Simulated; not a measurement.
# N8, r2SCAN50: a self-consistent calculation at fixed positions

Program: an electronic-structure code (development build), plane waves with its own PAW datasets. The cell is strained, with displaced atoms. It was generated, and needn't be a real material.

## Input

Lengths are in Å, energies in eV and positions fractional. Keys for the starting density, mixing and convergence are left out.

```yaml
crystal:
  lattice:
    - [5.61488668, 0.10378694, -0.05629577]
    - [0.10378694, 5.72298337, 0.0128631]
    - [-0.05629577, 0.0128631, 5.46244959]
  atoms:
    - { symbol: "N", position: [0.05272603, 0.05073592, 0.05104924] }
    - { symbol: "N", position: [0.44739028, 0.9393423, 0.55090125] }
    - { symbol: "N", position: [0.55168087, 0.44268365, 0.95184195] }
    - { symbol: "N", position: [0.9450397, 0.55888282, 0.4490249] }
    - { symbol: "N", position: [0.95162871, 0.94945567, 0.93917674] }
    - { symbol: "N", position: [0.55214483, 0.05401851, 0.43385736] }
    - { symbol: "N", position: [0.43688553, 0.55528703, 0.05587981] }
    - { symbol: "N", position: [0.05337293, 0.45027221, 0.54965517] }
kpoints:
  mp_grid: { grid: [2, 2, 3], shift: [0, 0, 0] }
magnetization:
  spin_polarized: false
scf:
  occupations: { method: cold, width: 0.0941 }
hamiltonian:
  pseudopotentials: { kind: paw }
  xc: r2scan50
basis:
  ecutwfc: 500
```

## Result

The hybrid ran on the mesh above. Its free energy and density were then corrected to a 3×3×4 mesh, by adding the change that an r2SCAN run showed between the two meshes.

- Free energy: -3073.3128 eV per cell, -384.1641 eV per atom (its zero depends on the PAW datasets)
- Valence electrons: 40
- k-points at the start of the run: 8
- Spin: not polarised

Electrons near each atom are the smooth valence density's integral over a sphere (radii in Å: N 1.02). The spheres may overlap, only waves up to 11 Å⁻¹ are summed, and the values aren't ionic charges.

| Atom | Electrons |
|---|---|
| N 1 | 5.85 |
| N 2 | 5.50 |
| N 3 | 5.66 |
| N 4 | 5.91 |
| N 5 | 5.85 |
| N 6 | 5.50 |
| N 7 | 5.66 |
| N 8 | 5.91 |

Long-wave Fourier components of the smooth valence density, as its integral over the cell times exp(-iG·r), in electrons:

| h k l | d, Å | Re | Im |
|---|---|---|---|
| 0 1 0 | 5.720 | 0.04 | 0.35 |
| 1 0 0 | 5.611 | 0.13 | -0.38 |
| 0 0 1 | 5.462 | 0.03 | -0.37 |
| 1 1 0 | 4.081 | 0.24 | 0.30 |
| 0 1 1 | 3.960 | 0.13 | -0.44 |
| 1 0 -1 | 3.954 | -0.06 | -0.97 |
| 0 1 -1 | 3.940 | 0.40 | -0.53 |
| 1 -1 0 | 3.934 | -0.12 | 0.02 |
| 1 0 1 | 3.874 | -0.10 | 0.33 |
| 1 1 -1 | 3.287 | 23.2 | -0.13 |
| 1 1 1 | 3.252 | 23.3 | 0.51 |
| 1 -1 -1 | 3.220 | 22.6 | -0.35 |
| 1 -1 1 | 3.165 | 22.3 | 0.46 |
| 0 2 0 | 2.860 | 19.0 | -0.03 |

This state isn't known to be the ground state.
